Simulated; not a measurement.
# PbOYb2Gd, B3LYP: a self-consistent calculation at fixed positions

Program: an electronic-structure code (development build), plane waves with its own PAW datasets. The cell is a crystal's, with a point defect. It was generated, and needn't be a real material.

## Input

Lengths are in Å, energies in eV and positions fractional. Keys for the starting density, mixing and convergence are left out.

```yaml
crystal:
  lattice:
    - [5.100747, 0.00667, -0.015081]
    - [0.00667, 4.921866, 0.064551]
    - [-0.015081, 0.064551, 4.926396]
  atoms:
    - { symbol: Pb, position: [0.066228, 0.975221, 0.994142] }
    - { symbol: O, position: [0.520106, 0.474855, 0.480586] }
    - { symbol: Yb, position: [0.000957, 0.461199, 0.498793], spin: 1.0 }
    - { symbol: Gd, position: [0.450859, 0.017319, 0.519115], spin: -7.0 }
    - { symbol: Yb, position: [0.494325, 0.497566, 0.041889], spin: 1.0 }
kpoints:
  mp_grid: { grid: [2, 2, 2], shift: [0, 0, 0] }
magnetization:
  spin_polarized: true
scf:
  occupations: { method: fermi_dirac }
hamiltonian:
  pseudopotentials: { kind: paw }
  xc: b3lyp
basis:
  ecutwfc: 420
```

## Result

The hybrid ran on the mesh above. Its free energy and density were then corrected to a 4×4×4 mesh, by adding the change that a BLYP run showed between the two meshes.

- Free energy: -49453.9887 eV per cell, -9890.7977 eV per atom (its zero depends on the PAW datasets)
- Valence electrons: 86
- k-points at the start of the run: 8
- Spin: collinear
- Total spin moment of the cell: about -7.6 μB

Electrons near each atom are the smooth valence density's integral over a sphere (radii in Å: Pb 1.40, O 0.95, Yb 1.40, Gd 1.40). The spheres may overlap, only waves up to 11 Å⁻¹ are summed, and the values aren't ionic charges. The spin moments are the program's own, from other spheres that don't overlap.

| Atom | Electrons | Spin moment, μB |
|---|---|---|
| Pb 1 | 12.24 | 0.04 |
| O 2 | 5.72 | 0.01 |
| Yb 3 | 22.15 | -0.01 |
| Gd 4 | 15.78 | -6.97 |
| Yb 5 | 22.25 | 0.00 |

Long-wave Fourier components of the smooth valence density, as its integral over the cell times exp(-iG·r), in electrons:

| h k l | d, Å | Re | Im |
|---|---|---|---|
| 1 0 0 | 5.101 | -8.89 | -9.11 |
| 0 0 1 | 4.925 | -9.16 | -4.04 |
| 0 1 0 | 4.921 | -20.6 | -5.93 |
| 1 0 -1 | 3.554 | -11.8 | -5.27 |
| 1 1 0 | 3.546 | 2.42 | -7.81 |
| 1 -1 0 | 3.536 | 2.03 | -6.14 |
| 1 0 1 | 3.532 | -10.9 | 2.97 |
| 0 1 1 | 3.527 | 1.91 | 14.7 |
| 0 1 -1 | 3.436 | 2.09 | 0.34 |
| 1 -1 -1 | 2.905 | 41.8 | 3.26 |
| 1 1 1 | 2.898 | 44.3 | -0.96 |
| 1 1 -1 | 2.858 | 42.7 | 10.1 |
| 1 -1 1 | 2.842 | 42.2 | -7.64 |
| 2 0 0 | 2.550 | 45.2 | 0.45 |

This state isn't known to be the ground state.
